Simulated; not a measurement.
# V4Pt2Ir2, LDA with spin-orbit coupling: a self-consistent calculation at fixed positions

Program: an electronic-structure code (development build), plane waves with its own PAW datasets. The cell is a known structure type with other elements put in, at an estimated volume. It was generated, and needn't be a real material.

## Input

Lengths are in Å, energies in eV and positions fractional. Keys for the starting density, mixing and convergence are left out.

```yaml
crystal:
  lattice:
    - [2.052654, 3.555299, 0.0]
    - [-2.052654, 3.555299, 0.0]
    - [0.0, 0.0, 8.243426]
  atoms:
    - { symbol: V, position: [0.33333, 0.33334, 0.5782] }
    - { symbol: V, position: [0.66666, 0.66667, 0.0782] }
    - { symbol: V, position: [0.33333, 0.33334, 0.9218] }
    - { symbol: V, position: [0.66667, 0.66667, 0.4218] }
    - { symbol: Pt, position: [0.33333, 0.33334, 0.25] }
    - { symbol: Pt, position: [0.66666, 0.66667, 0.75] }
    - { symbol: Ir, position: [0.0, 0.0, 0.25] }
    - { symbol: Ir, position: [0.0, 0.0, 0.75] }
kpoints:
  mp_grid: { grid: [5, 5, 3], shift: [0.0, 0.0, 0.0] }
magnetization:
  noncollinear: true
  spin_orbit: true
scf:
  occupations: { method: fermi_dirac }
hamiltonian:
  pseudopotentials: { kind: paw_fr }
  xc: lda
basis:
  ecutwfc: 420
```

## Result

- Free energy: -59384.0493 eV per cell, -7423.0062 eV per atom (its zero depends on the PAW datasets)
- Energy extrapolated to zero smearing: -59383.8512 eV per cell
- Valence electrons: 122
- k-points at the start of the run: 10
- Spin: spinor wavefunctions, with every site's spin moment under 0.01 μB

Electrons near each atom are the smooth valence density's integral over a sphere (radii in Å: V 1.40, Pt 1.40, Ir 1.40). The spheres may overlap, only waves up to 11 Å⁻¹ are summed, and the values aren't ionic charges.

| Atom | Electrons |
|---|---|
| V 1 | 12.28 |
| V 2 | 12.28 |
| V 3 | 12.28 |
| V 4 | 12.28 |
| Pt 5 | 17.70 |
| Pt 6 | 17.70 |
| Ir 7 | 16.46 |
| Ir 8 | 16.46 |

Long-wave Fourier components of the smooth valence density, as its integral over the cell times exp(-iG·r), in electrons:

| h k l | d, Å | Re | Im |
|---|---|---|---|
| 0 0 2 | 4.122 | -30.0 | 0.00 |
| 0 1 0 | 3.555 | -7.99 | 0.00 |
| 1 0 0 | 3.555 | -7.99 | 0.00 |
| 1 1 0 | 3.555 | -7.99 | 0.00 |
| 0 1 1 | 3.265 | -5.65 | 0.00 |
| 0 1 -1 | 3.265 | 5.65 | 0.00 |
| 1 0 1 | 3.265 | -5.65 | 0.00 |
| 1 0 -1 | 3.265 | 5.65 | 0.00 |
| 1 1 1 | 3.265 | 5.65 | 0.00 |
| 1 1 -1 | 3.265 | -5.65 | 0.00 |
| 0 1 2 | 2.692 | -16.4 | 0.00 |
| 0 1 -2 | 2.692 | -16.4 | 0.00 |
| 1 0 2 | 2.692 | -16.4 | 0.00 |
| 1 0 -2 | 2.692 | -16.4 | 0.00 |

This state isn't known to be the ground state.
